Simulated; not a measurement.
# Ti4Na4O6, PBE +U: a self-consistent calculation at fixed positions

Program: an electronic-structure code (development build), plane waves with its own PAW datasets. The cell is a known structure type with other elements put in, at an estimated volume. It was generated, and needn't be a real material.

## Input

Lengths are in Å, energies in eV and positions fractional. Keys for the starting density, mixing and convergence are left out.

```yaml
crystal:
  lattice:
    - [5.81821475, 0.0, 0.0]
    - [0.0, 5.95017397, 0.0]
    - [-2.72203468, 0.0, 5.21785898]
  atoms:
    - { symbol: Ti, position: [0.335, 0.122, 0.073], spin: 1.0 }
    - { symbol: Ti, position: [0.665, 0.622, 0.427], spin: 1.0 }
    - { symbol: Ti, position: [0.665, 0.878, 0.927], spin: -1.0 }
    - { symbol: Ti, position: [0.335, 0.378, 0.573], spin: -1.0 }
    - { symbol: Na, position: [0.152, 0.846, 0.411] }
    - { symbol: Na, position: [0.848, 0.346, 0.089] }
    - { symbol: Na, position: [0.848, 0.154, 0.589] }
    - { symbol: Na, position: [0.152, 0.654, 0.911] }
    - { symbol: O, position: [0.372, 0.425, 0.247] }
    - { symbol: O, position: [0.628, 0.925, 0.253] }
    - { symbol: O, position: [0.628, 0.575, 0.753] }
    - { symbol: O, position: [0.372, 0.075, 0.747] }
    - { symbol: O, position: [0.0, 0.0, 0.0] }
    - { symbol: O, position: [0.0, 0.5, 0.5] }
kpoints:
  mp_grid: { grid: [4, 3, 4], shift: [0.0, 0.0, 0.5] }
magnetization:
  spin_polarized: true
scf:
  occupations: { method: cold, width: 0.0308 }
hamiltonian:
  pseudopotentials: { kind: paw }
  xc: pbe
  hubbard:
    projectors: all-electron-ortho-atomic
    sites: [{ species: Ti, l: d, u_eff: 6.11 }]
basis:
  ecutwfc: 420
```

## Result

- Free energy: -19342.0814 eV per cell, -1381.5772 eV per atom (its zero depends on the PAW datasets)
- Energy extrapolated to zero smearing: -19342.0814 eV per cell
- Valence electrons: 120
- k-points at the start of the run: 16
- Spin: collinear
- Total spin moment of the cell: about 0.0 μB

Electrons near each atom are the smooth valence density's integral over a sphere (radii in Å: Ti 1.40, Na 1.40, O 0.95). The spheres may overlap, only waves up to 11 Å⁻¹ are summed, and the values aren't ionic charges. The spin moments are the program's own, from other spheres that don't overlap.

| Atom | Electrons | Spin moment, μB |
|---|---|---|
| Ti 1 | 11.67 | 1.14 |
| Ti 2 | 11.67 | 1.14 |
| Ti 3 | 11.67 | -1.14 |
| Ti 4 | 11.67 | -1.14 |
| Na 5 | 8.48 | 0.00 |
| Na 6 | 8.48 | 0.00 |
| Na 7 | 8.48 | 0.00 |
| Na 8 | 8.48 | 0.00 |
| O 9 | 5.81 | 0.00 |
| O 10 | 5.81 | 0.00 |
| O 11 | 5.81 | 0.00 |
| O 12 | 5.81 | 0.00 |
| O 13 | 5.79 | 0.00 |
| O 14 | 5.79 | 0.00 |

Long-wave Fourier components of the smooth valence density, as its integral over the cell times exp(-iG·r), in electrons:

| h k l | d, Å | Re | Im |
|---|---|---|---|
| 1 0 0 | 5.159 | -6.22 | 0.00 |
| 0 1 1 | 3.923 | 18.6 | 0.00 |
| 0 1 -1 | 3.923 | 18.6 | 0.00 |
| 1 1 0 | 3.898 | -8.14 | 0.00 |
| 1 -1 0 | 3.898 | 8.14 | 0.00 |
| 1 1 -1 | 3.830 | -5.40 | 0.00 |
| 1 -1 -1 | 3.830 | -5.40 | 0.00 |
| 0 2 0 | 2.975 | 11.8 | 0.00 |
| 1 0 -2 | 2.939 | 20.4 | 0.00 |
| 1 1 1 | 2.703 | -9.90 | 0.00 |
| 1 -1 1 | 2.703 | -9.90 | 0.00 |
| 1 1 -2 | 2.635 | 6.48 | 0.00 |
| 1 -1 -2 | 2.635 | -6.48 | 0.00 |
| 2 1 -1 | 2.612 | 18.6 | 0.00 |

This state isn't known to be the ground state.
